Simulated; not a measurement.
# Sb2Mn2Hf, PBE with spin-orbit coupling: a self-consistent calculation at fixed positions

Program: an electronic-structure code (development build), plane waves with its own PAW datasets. The cell is a known structure type with other elements put in, at an estimated volume. It was generated, and needn't be a real material.

## Input

Lengths are in Å, energies in eV and positions fractional. Keys for the starting density, mixing and convergence are left out.

```yaml
crystal:
  lattice:
    - [4.392993, 0.0, 0.0]
    - [-2.196497, 3.804447, 0.0]
    - [0.0, 0.0, 7.36331]
  atoms:
    - { symbol: Sb, position: [0.3333, 0.6667, 0.26] }
    - { symbol: Sb, position: [0.6667, 0.3333, 0.74] }
    - { symbol: Mn, position: [0.3333, 0.6667, 0.62] }
    - { symbol: Mn, position: [0.6667, 0.3333, 0.38] }
    - { symbol: Hf, position: [0.0, 0.0, 0.0] }
kpoints:
  mp_grid: { grid: [5, 5, 3], shift: [0.0, 0.0, 0.0] }
magnetization:
  noncollinear: true
  spin_orbit: true
scf:
  occupations: { method: fermi_dirac }
hamiltonian:
  pseudopotentials: { kind: paw_fr }
  xc: pbe
basis:
  ecutwfc: 420
```

## Result

- Free energy: -36508.7621 eV per cell, -7301.7524 eV per atom (its zero depends on the PAW datasets)
- Energy extrapolated to zero smearing: -36508.5654 eV per cell
- Valence electrons: 86
- k-points at the start of the run: 24
- Spin: spinor wavefunctions, with every site's spin moment under 0.01 μB

Electrons near each atom are the smooth valence density's integral over a sphere (radii in Å: Sb 1.40, Mn 1.40, Hf 1.40). The spheres may overlap, only waves up to 11 Å⁻¹ are summed, and the values aren't ionic charges.

| Atom | Electrons |
|---|---|
| Sb 1 | 13.23 |
| Sb 2 | 13.23 |
| Mn 3 | 14.27 |
| Mn 4 | 14.27 |
| Hf 5 | 23.60 |

Long-wave Fourier components of the smooth valence density, as its integral over the cell times exp(-iG·r), in electrons:

| h k l | d, Å | Re | Im |
|---|---|---|---|
| 0 0 1 | 7.363 | 1.77 | 0.00 |
| 0 1 0 | 3.804 | -2.59 | 0.00 |
| 1 0 0 | 3.804 | -2.59 | 0.00 |
| 1 -1 0 | 3.804 | -2.62 | 0.00 |
| 0 0 2 | 3.682 | 0.41 | 0.00 |
| 0 1 1 | 3.380 | 30.8 | 0.00 |
| 0 1 -1 | 3.380 | 23.6 | 0.00 |
| 1 0 1 | 3.380 | 23.6 | 0.00 |
| 1 0 -1 | 3.380 | 30.8 | 0.00 |
| 1 -1 1 | 3.380 | 30.8 | 0.00 |
| 1 -1 -1 | 3.380 | 23.6 | 0.00 |
| 0 1 2 | 2.646 | 37.8 | 0.00 |
| 0 1 -2 | 2.646 | 8.32 | 0.00 |
| 1 0 2 | 2.646 | 8.32 | 0.00 |

A later search on this cell and these settings reached a state 408 meV per atom lower, so the state above isn't the ground state.
